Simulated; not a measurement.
# TeC2Cs2, r2SCAN: a self-consistent calculation at fixed positions

Program: an electronic-structure code (development build), plane waves with its own PAW datasets. The cell is a known structure type with other elements put in, at an estimated volume. It was generated, and needn't be a real material.

## Input

Lengths are in Å, energies in eV and positions fractional. Keys for the starting density, mixing and convergence are left out.

```yaml
crystal:
  lattice:
    - [0.0, 4.506303, 0.0]
    - [4.506303, 0.0, 0.0]
    - [2.253152, 2.253152, -7.156575]
  atoms:
    - { symbol: Te, position: [0.0, 0.0, 0.0] }
    - { symbol: C, position: [0.25, 0.75, 0.5] }
    - { symbol: C, position: [0.75, 0.25, 0.5] }
    - { symbol: Cs, position: [0.34175, 0.34175, 0.3165] }
    - { symbol: Cs, position: [0.65825, 0.65825, 0.6835] }
kpoints:
  mp_grid: { grid: [4, 4, 3], shift: [0.0, 0.0, 0.5] }
magnetization:
  spin_polarized: false
scf:
  occupations: { method: fermi_dirac }
  lower_state_search: "off"
hamiltonian:
  pseudopotentials: { kind: paw }
  xc: r2scan
basis:
  ecutwfc: 500
```

## Result

- Free energy: -18855.9631 eV per cell, -3771.1926 eV per atom (its zero depends on the PAW datasets)
- Energy extrapolated to zero smearing: -18855.7926 eV per cell
- Valence electrons: 42
- k-points at the start of the run: 17
- Spin: not polarised

Electrons near each atom are the smooth valence density's integral over a sphere (radii in Å: Te 1.40, C 1.06, Cs 1.40). The spheres may overlap, only waves up to 11 Å⁻¹ are summed, and the values aren't ionic charges.

| Atom | Electrons |
|---|---|
| Te 1 | 13.93 |
| C 2 | 3.21 |
| C 3 | 3.21 |
| Cs 4 | 6.76 |
| Cs 5 | 6.76 |

Long-wave Fourier components of the smooth valence density, as its integral over the cell times exp(-iG·r), in electrons:

| h k l | d, Å | Re | Im |
|---|---|---|---|
| 0 0 1 | 7.157 | 1.30 | 0.00 |
| 0 1 0 | 4.298 | 6.55 | 0.00 |
| 0 1 1 | 4.298 | 6.55 | 0.00 |
| 1 0 0 | 4.298 | 6.55 | 0.00 |
| 1 0 1 | 4.298 | 6.55 | 0.00 |
| 0 0 2 | 3.578 | 10.6 | 0.00 |
| 0 1 2 | 3.276 | 16.9 | 0.00 |
| 0 1 -1 | 3.276 | 16.9 | 0.00 |
| 1 0 2 | 3.276 | 16.9 | 0.00 |
| 1 0 -1 | 3.276 | 16.9 | 0.00 |
| 1 1 1 | 3.186 | 11.6 | 0.00 |
| 1 -1 0 | 3.186 | 11.6 | 0.00 |
| 1 1 0 | 2.911 | 11.1 | 0.00 |
| 1 1 2 | 2.911 | 11.1 | 0.00 |

This state isn't known to be the ground state.
